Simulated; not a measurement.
# Ge2Zr2Se2, PBE0: a self-consistent calculation at fixed positions

Program: an electronic-structure code (development build), plane waves with its own PAW datasets. The cell is strained, with displaced atoms. It was generated, and needn't be a real material.

## Input

Lengths are in Å, energies in eV and positions fractional. Keys for the starting density, mixing and convergence are left out.

```yaml
crystal:
  lattice:
    - [3.690441, 0.006954, 0.00157]
    - [0.006954, 3.7073, -0.034466]
    - [0.003505, -0.076966, 7.903106]
  atoms:
    - { symbol: Ge, position: [0.993387, 0.960155, 0.023847] }
    - { symbol: Ge, position: [0.499382, 0.504811, 0.997076] }
    - { symbol: Zr, position: [0.959755, 0.499745, 0.27816] }
    - { symbol: Zr, position: [0.505202, 0.017524, 0.74113] }
    - { symbol: Se, position: [0.024319, 0.523852, 0.610823] }
    - { symbol: Se, position: [0.480784, 0.014433, 0.380844] }
kpoints:
  mp_grid: { grid: [3, 3, 2], shift: [0, 0, 0] }
magnetization:
  spin_polarized: false
scf:
  occupations: { method: fermi_dirac }
hamiltonian:
  pseudopotentials: { kind: paw }
  xc: pbe0
basis:
  ecutwfc: 420
```

## Result

The hybrid ran on the mesh above. Its free energy and density were then corrected to a 5×5×3 mesh, by adding the change that a PBE run showed between the two meshes.

- Free energy: -27910.4324 eV per cell, -4651.7387 eV per atom (its zero depends on the PAW datasets)
- Valence electrons: 84
- k-points at the start of the run: 10
- Spin: not polarised

Electrons near each atom are the smooth valence density's integral over a sphere (radii in Å: Ge 1.40, Zr 1.40, Se 1.40). The spheres may overlap, only waves up to 11 Å⁻¹ are summed, and the values aren't ionic charges.

| Atom | Electrons |
|---|---|
| Ge 1 | 13.26 |
| Ge 2 | 13.27 |
| Zr 3 | 10.14 |
| Zr 4 | 9.97 |
| Se 5 | 15.28 |
| Se 6 | 15.31 |

Long-wave Fourier components of the smooth valence density, as its integral over the cell times exp(-iG·r), in electrons:

| h k l | d, Å | Re | Im |
|---|---|---|---|
| 0 0 1 | 7.902 | 1.17 | -2.17 |
| 0 0 2 | 3.951 | 9.98 | -0.88 |
| 0 1 0 | 3.707 | -0.31 | 2.91 |
| 1 0 0 | 3.690 | -0.27 | -0.85 |
| 0 1 -1 | 3.381 | 1.47 | 6.17 |
| 1 0 1 | 3.345 | 0.45 | 3.10 |
| 1 0 -1 | 3.343 | -2.93 | 1.87 |
| 0 1 1 | 3.332 | -0.05 | -1.60 |
| 0 1 -2 | 2.729 | -5.01 | -11.6 |
| 1 0 2 | 2.698 | 0.41 | -22.1 |
| 1 0 -2 | 2.696 | 1.65 | 19.2 |
| 0 1 2 | 2.678 | 1.11 | 17.8 |
| 0 0 3 | 2.634 | 31.2 | -3.05 |
| 1 1 0 | 2.620 | -11.6 | 4.45 |

This state isn't known to be the ground state.
